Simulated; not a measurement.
# Ag6Pr2P6, r2SCAN: a self-consistent calculation at fixed positions

Program: an electronic-structure code (development build), plane waves with its own PAW datasets. The cell is a known structure type with other elements put in, at an estimated volume. It was generated, and needn't be a real material.

## Input

Lengths are in Å, energies in eV and positions fractional. Keys for the starting density, mixing and convergence are left out.

```yaml
crystal:
  lattice:
    - [4.099676, 0.0, 0.0]
    - [-2.049838, 3.550425, 0.0]
    - [0.0, 0.0, 20.086971]
  atoms:
    - { symbol: Ag, position: [0.3333, 0.6667, 0.12724] }
    - { symbol: Ag, position: [0.6666, 0.3333, 0.62724] }
    - { symbol: Ag, position: [0.3333, 0.6667, 0.37276] }
    - { symbol: Ag, position: [0.6667, 0.3334, 0.87276] }
    - { symbol: Pr, position: [0.0, 0.0, 0.0] }
    - { symbol: Pr, position: [0.0, 0.0, 0.5] }
    - { symbol: P, position: [0.3333, 0.6667, 0.57775] }
    - { symbol: P, position: [0.6666, 0.3333, 0.07775] }
    - { symbol: P, position: [0.3333, 0.6667, 0.92225] }
    - { symbol: P, position: [0.6667, 0.3334, 0.42225] }
    - { symbol: Ag, position: [0.3333, 0.6667, 0.75] }
    - { symbol: Ag, position: [0.6666, 0.3333, 0.25] }
    - { symbol: P, position: [0.3333, 0.6667, 0.25] }
    - { symbol: P, position: [0.6666, 0.3333, 0.75] }
kpoints:
  mp_grid: { grid: [5, 5, 1], shift: [0.0, 0.0, 0.0] }
magnetization:
  spin_polarized: false
scf:
  occupations: { method: gaussian, width: 0.0839 }
  lower_state_search: standard
hamiltonian:
  pseudopotentials: { kind: paw }
  xc: r2scan
total_charge: -2
basis:
  ecutwfc: 500
```

## Result

- Free energy: -64055.5648 eV per cell, -4575.3975 eV per atom (its zero depends on the PAW datasets)
- Energy extrapolated to zero smearing: -64055.5206 eV per cell
- Valence electrons: 172
- k-points at the start of the run: 13
- Spin: not polarised

Electrons near each atom are the smooth valence density's integral over a sphere (radii in Å: Ag 1.40, Pr 1.40, P 1.39). The spheres may overlap, only waves up to 11 Å⁻¹ are summed, and the values aren't ionic charges.

| Atom | Electrons |
|---|---|
| Ag 1 | 18.23 |
| Ag 2 | 18.23 |
| Ag 3 | 18.23 |
| Ag 4 | 18.23 |
| Pr 5 | 10.54 |
| Pr 6 | 10.55 |
| P 7 | 4.71 |
| P 8 | 4.71 |
| P 9 | 4.71 |
| P 10 | 4.71 |
| Ag 11 | 18.35 |
| Ag 12 | 18.35 |
| P 13 | 4.92 |
| P 14 | 4.92 |

Long-wave Fourier components of the smooth valence density, as its integral over the cell times exp(-iG·r), in electrons:

| h k l | d, Å | Re | Im |
|---|---|---|---|
| 0 0 2 | 10.043 | -13.7 | 0.00 |
| 0 0 4 | 5.022 | -11.9 | 0.00 |
| 0 1 0 | 3.550 | -35.8 | 0.01 |
| 1 0 0 | 3.550 | -35.8 | -0.01 |
| 1 -1 0 | 3.550 | -35.8 | -0.02 |
| 0 1 1 | 3.496 | 10.7 | 0.00 |
| 0 1 -1 | 3.496 | -10.7 | 0.01 |
| 1 0 1 | 3.496 | -10.7 | 0.00 |
| 1 0 -1 | 3.496 | 10.7 | 0.00 |
| 1 -1 1 | 3.496 | 10.7 | 0.00 |
| 1 -1 -1 | 3.496 | -10.7 | 0.00 |
| 0 0 6 | 3.348 | -22.8 | 0.00 |
| 0 1 2 | 3.347 | 26.7 | -0.01 |
| 0 1 -2 | 3.347 | 26.7 | 0.01 |

This state isn't known to be the ground state.
